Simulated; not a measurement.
# In2Fe2O6, PBE: a self-consistent calculation at fixed positions

Program: an electronic-structure code (development build), plane waves with its own PAW datasets. The cell is a known structure type with other elements put in, at an estimated volume. It was generated, and needn't be a real material.

## Input

Lengths are in Å, energies in eV and positions fractional. Keys for the starting density, mixing and convergence are left out.

```yaml
crystal:
  lattice:
    - [5.41693742, 0.0, 0.0]
    - [-2.70846871, 4.69121814, 0.0]
    - [-2.70846871, 1.56373971, 4.49578567]
  atoms:
    - { symbol: In, position: [0.0, 0.0, 0.0] }
    - { symbol: In, position: [0.5, 0.5, 0.5] }
    - { symbol: Fe, position: [0.22153, 0.77847, 0.66459] }
    - { symbol: Fe, position: [0.72153, 0.27847, 0.16459] }
    - { symbol: O, position: [0.40139, 0.06401, 0.85957] }
    - { symbol: O, position: [0.93599, 0.47781, 0.85957] }
    - { symbol: O, position: [0.52219, 0.59861, 0.85957] }
    - { symbol: O, position: [0.43599, 0.09861, 0.35957] }
    - { symbol: O, position: [0.02219, 0.56401, 0.35957] }
    - { symbol: O, position: [0.90139, 0.97781, 0.35957] }
kpoints:
  mp_grid: { grid: [4, 4, 4], shift: [0.0, 0.0, 0.5] }
magnetization:
  spin_polarized: false
scf:
  occupations: { method: fermi_dirac }
hamiltonian:
  pseudopotentials: { kind: paw }
  xc: pbe
basis:
  ecutwfc: 420
```

## Result

- Free energy: -23556.8595 eV per cell, -2355.6860 eV per atom (its zero depends on the PAW datasets)
- Energy extrapolated to zero smearing: -23556.6738 eV per cell
- Valence electrons: 94
- k-points at the start of the run: 10
- Spin: not polarised

Electrons near each atom are the smooth valence density's integral over a sphere (radii in Å: In 1.40, Fe 1.40, O 0.95). The spheres may overlap, only waves up to 11 Å⁻¹ are summed, and the values aren't ionic charges.

| Atom | Electrons |
|---|---|
| In 1 | 11.33 |
| In 2 | 11.33 |
| Fe 3 | 16.53 |
| Fe 4 | 16.53 |
| O 5 | 5.63 |
| O 6 | 5.63 |
| O 7 | 5.63 |
| O 8 | 5.63 |
| O 9 | 5.63 |
| O 10 | 5.63 |

Long-wave Fourier components of the smooth valence density, as its integral over the cell times exp(-iG·r), in electrons:

| h k l | d, Å | Re | Im |
|---|---|---|---|
| 0 1 1 | 3.851 | -11.9 | -15.5 |
| 1 0 -1 | 3.851 | -11.9 | 15.5 |
| 1 -1 0 | 3.851 | -11.9 | -15.5 |
| 0 1 -1 | 2.738 | 25.7 | -7.98 |
| 1 0 1 | 2.738 | 25.7 | 7.98 |
| 1 -1 -2 | 2.738 | 25.7 | -7.98 |
| 1 1 0 | 2.708 | 25.8 | 0.00 |
| 1 -2 -1 | 2.708 | 25.8 | 0.00 |
| 2 -1 -1 | 2.708 | 25.8 | 0.00 |
| 1 1 -1 | 2.320 | -7.93 | -6.48 |
| 1 1 1 | 2.320 | 7.93 | -6.48 |
| 1 -2 0 | 2.320 | 7.93 | -6.48 |
| 1 -2 -2 | 2.320 | -7.93 | -6.48 |
| 2 -1 0 | 2.320 | -7.93 | 6.48 |

This state isn't known to be the ground state.
